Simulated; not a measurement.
# SbCdN3O6, LDA: a self-consistent calculation at fixed positions

Program: an electronic-structure code (development build), plane waves with its own PAW datasets. The cell is a known structure type with other elements put in, then strained and with its atoms displaced. It was generated, and needn't be a real material.

## Input

Lengths are in Å, energies in eV and positions fractional. Keys for the starting density, mixing and convergence are left out.

```yaml
crystal:
  lattice:
    - [5.347474, -0.039723, 0.050267]
    - [-0.039723, 5.283219, 0.017153]
    - [0.050267, 0.017153, 5.346497]
  atoms:
    - { symbol: Sb, position: [0.008005, 0.989007, 0.011238] }
    - { symbol: Cd, position: [0.505134, 0.474739, 0.507576] }
    - { symbol: "N", position: [0.003543, 0.516769, 0.500571] }
    - { symbol: "N", position: [0.485219, 0.995644, 0.518652] }
    - { symbol: "N", position: [0.539733, 0.500576, 0.980045] }
    - { symbol: O, position: [0.985514, 0.245562, 0.52036] }
    - { symbol: O, position: [0.013443, 0.762929, 0.504842] }
    - { symbol: O, position: [0.502192, 0.978115, 0.225098] }
    - { symbol: O, position: [0.510042, 0.004864, 0.750455] }
    - { symbol: O, position: [0.214615, 0.505146, 0.988197] }
    - { symbol: O, position: [0.777969, 0.527132, 0.002878] }
kpoints:
  mp_grid: { grid: [4, 4, 4], shift: [0.5, 0.0, 0.0] }
magnetization:
  spin_polarized: false
scf:
  occupations: { method: fermi_dirac }
  lower_state_search: "off"
hamiltonian:
  pseudopotentials: { kind: paw }
  xc: lda
basis:
  ecutwfc: 420
```

## Result

- Free energy: -18879.9812 eV per cell, -1716.3619 eV per atom (its zero depends on the PAW datasets)
- Energy extrapolated to zero smearing: -18879.8010 eV per cell
- Valence electrons: 86
- k-points at the start of the run: 32
- Spin: not polarised

Electrons near each atom are the smooth valence density's integral over a sphere (radii in Å: Sb 1.40, Cd 1.40, N 1.02, O 0.95). The spheres may overlap, only waves up to 11 Å⁻¹ are summed, and the values aren't ionic charges.

| Atom | Electrons |
|---|---|
| Sb 1 | 12.58 |
| Cd 2 | 18.54 |
| N 3 | 5.27 |
| N 4 | 5.28 |
| N 5 | 5.04 |
| O 6 | 5.48 |
| O 7 | 5.69 |
| O 8 | 5.36 |
| O 9 | 5.80 |
| O 10 | 5.30 |
| O 11 | 5.74 |

Long-wave Fourier components of the smooth valence density, as its integral over the cell times exp(-iG·r), in electrons:

| h k l | d, Å | Re | Im |
|---|---|---|---|
| 1 0 0 | 5.346 | -7.18 | 0.82 |
| 0 0 1 | 5.346 | -8.35 | 2.14 |
| 0 1 0 | 5.283 | -8.61 | 0.27 |
| 1 0 1 | 3.816 | 13.5 | -1.23 |
| 1 -1 0 | 3.786 | 10.2 | -4.73 |
| 0 1 1 | 3.770 | 13.6 | 2.02 |
| 0 1 -1 | 3.745 | 10.6 | 5.42 |
| 1 0 -1 | 3.745 | 13.3 | 1.79 |
| 1 1 0 | 3.730 | 10.8 | 1.37 |
| 1 -1 1 | 3.102 | 3.13 | 1.30 |
| 1 1 1 | 3.085 | -0.45 | -1.85 |
| 1 -1 -1 | 3.077 | 3.34 | 1.38 |
| 1 1 -1 | 3.034 | 1.19 | -2.21 |
| 2 0 0 | 2.673 | 36.4 | -3.34 |

This state isn't known to be the ground state.
